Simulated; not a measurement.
# Be2Se2O2, PBE: a self-consistent calculation at fixed positions

Program: an electronic-structure code (development build), plane waves with its own PAW datasets. The cell is a known structure type with other elements put in, at an estimated volume. It was generated, and needn't be a real material.

## Input

Lengths are in Å, energies in eV and positions fractional. Keys for the starting density, mixing and convergence are left out.

```yaml
crystal:
  lattice:
    - [3.470409, 0.0, 0.0]
    - [0.0, 3.470409, 0.0]
    - [0.0, 0.0, 6.204976]
  atoms:
    - { symbol: Be, position: [0.25, 0.25, 0.18833] }
    - { symbol: Be, position: [0.75, 0.75, 0.81167] }
    - { symbol: Se, position: [0.25, 0.25, 0.63272] }
    - { symbol: Se, position: [0.75, 0.75, 0.36728] }
    - { symbol: O, position: [0.75, 0.25, 0.0] }
    - { symbol: O, position: [0.25, 0.75, 0.0] }
kpoints:
  mp_grid: { grid: [5, 5, 3], shift: [0.0, 0.0, 0.0] }
magnetization:
  spin_polarized: false
scf:
  occupations: { method: fermi_dirac }
  lower_state_search: "off"
hamiltonian:
  pseudopotentials: { kind: paw }
  xc: pbe
basis:
  ecutwfc: 420
```

## Result

- Free energy: -12253.8833 eV per cell, -2042.3139 eV per atom (its zero depends on the PAW datasets)
- Energy extrapolated to zero smearing: -12253.8000 eV per cell
- Valence electrons: 48
- k-points at the start of the run: 12
- Spin: not polarised

Electrons near each atom are the smooth valence density's integral over a sphere (radii in Å: Be 1.31, Se 1.40, O 0.95). The spheres may overlap, only waves up to 11 Å⁻¹ are summed, and the values aren't ionic charges.

| Atom | Electrons |
|---|---|
| Be 1 | 1.59 |
| Be 2 | 1.59 |
| Se 3 | 14.79 |
| Se 4 | 14.79 |
| O 5 | 5.47 |
| O 6 | 5.47 |

Long-wave Fourier components of the smooth valence density, as its integral over the cell times exp(-iG·r), in electrons:

| h k l | d, Å | Re | Im |
|---|---|---|---|
| 0 0 1 | 6.205 | -6.94 | 0.00 |
| 0 0 2 | 3.103 | 6.39 | 0.00 |
| 0 1 1 | 3.029 | 15.3 | 0.00 |
| 0 1 -1 | 3.029 | -15.3 | 0.00 |
| 1 0 1 | 3.029 | 15.3 | 0.00 |
| 1 0 -1 | 3.029 | -15.3 | 0.00 |
| 1 1 0 | 2.454 | -11.4 | 0.00 |
| 1 -1 0 | 2.454 | 11.4 | 0.00 |
| 0 1 2 | 2.313 | -17.9 | 0.00 |
| 0 1 -2 | 2.313 | 17.9 | 0.00 |
| 1 0 2 | 2.313 | -17.9 | 0.00 |
| 1 0 -2 | 2.313 | 17.9 | 0.00 |
| 1 1 1 | 2.282 | 18.7 | 0.00 |
| 1 1 -1 | 2.282 | 18.7 | 0.00 |

This state isn't known to be the ground state.
